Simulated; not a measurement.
# La4O4I4, PBE: a self-consistent calculation at fixed positions

Program: an electronic-structure code (development build), plane waves with its own PAW datasets. The cell is a slab in vacuum. It was generated, and needn't be a real material.

## Input

Lengths are in Å, energies in eV and positions fractional. Keys for the starting density, mixing and convergence are left out.

```yaml
crystal:
  lattice:
    - [9.793227, 0.0, 0.0]
    - [-0.000196, 4.048078, 0.0]
    - [0.0, 0.0, 24.46678116]
  atoms:
    - { symbol: La, position: [0.102819, 0.977954, 0.38445312] }
    - { symbol: La, position: [0.928403, 0.99224, 0.53699718] }
    - { symbol: La, position: [0.788215, 0.500159, 0.42032236] }
    - { symbol: La, position: [0.627002, 0.505636, 0.57226126] }
    - { symbol: O, position: [0.888061, 0.978987, 0.44060316] }
    - { symbol: O, position: [0.7262, 0.990189, 0.59251276] }
    - { symbol: O, position: [0.990887, 0.454932, 0.35944113] }
    - { symbol: O, position: [0.813989, 0.507484, 0.51434405] }
    - { symbol: I, position: [0.539536, 0.001541, 0.46664567] }
    - { symbol: I, position: [0.365155, 0.011703, 0.61221058] }
    - { symbol: I, position: [0.17539, 0.508241, 0.4894485] }
    - { symbol: I, position: [0.019193, 0.482854, 0.64055887] }
kpoints:
  mp_grid: { grid: [2, 5, 1], shift: [0.5, 0.5, 0.0] }
magnetization:
  spin_polarized: false
scf:
  occupations: { method: fermi_dirac }
hamiltonian:
  pseudopotentials: { kind: paw }
  xc: pbe
basis:
  ecutwfc: 420
```

## Result

- Free energy: -57340.5932 eV per cell, -4778.3828 eV per atom (its zero depends on the PAW datasets)
- Energy extrapolated to zero smearing: -57340.5381 eV per cell
- Valence electrons: 136
- k-points at the start of the run: 5
- Spin: not polarised

Electrons near each atom are the smooth valence density's integral over a sphere (radii in Å: La 1.40, O 0.95, I 1.40). The spheres may overlap, only waves up to 11 Å⁻¹ are summed, and the values aren't ionic charges.

| Atom | Electrons |
|---|---|
| La 1 | 8.21 |
| La 2 | 8.29 |
| La 3 | 8.35 |
| La 4 | 8.31 |
| O 5 | 5.71 |
| O 6 | 5.65 |
| O 7 | 5.61 |
| O 8 | 5.73 |
| I 9 | 15.15 |
| I 10 | 15.10 |
| I 11 | 15.14 |
| I 12 | 15.09 |

Long-wave Fourier components of the smooth valence density, as its integral over the cell times exp(-iG·r), in electrons:

| h k l | d, Å | Re | Im |
|---|---|---|---|
| 0 0 1 | 24.467 | -115 | 11.5 |
| 0 0 2 | 12.233 | 64.2 | -14.3 |
| 1 0 0 | 9.793 | 21.0 | 5.89 |
| 1 0 1 | 9.092 | -9.83 | -12.9 |
| 1 0 -1 | 9.092 | -17.5 | -1.97 |
| 0 0 3 | 8.156 | -12.6 | 5.98 |
| 1 0 2 | 7.645 | -6.95 | 19.5 |
| 1 0 -2 | 7.645 | 2.82 | 0.86 |
| 1 0 3 | 6.267 | 15.3 | -19.7 |
| 1 0 -3 | 6.267 | 10.9 | -0.70 |
| 0 0 4 | 6.117 | -15.5 | 8.23 |
| 1 0 4 | 5.188 | -7.89 | 9.27 |
| 1 0 -4 | 5.188 | -13.3 | 0.40 |
| 2 0 0 | 4.897 | 13.1 | -3.59 |

This state isn't known to be the ground state.
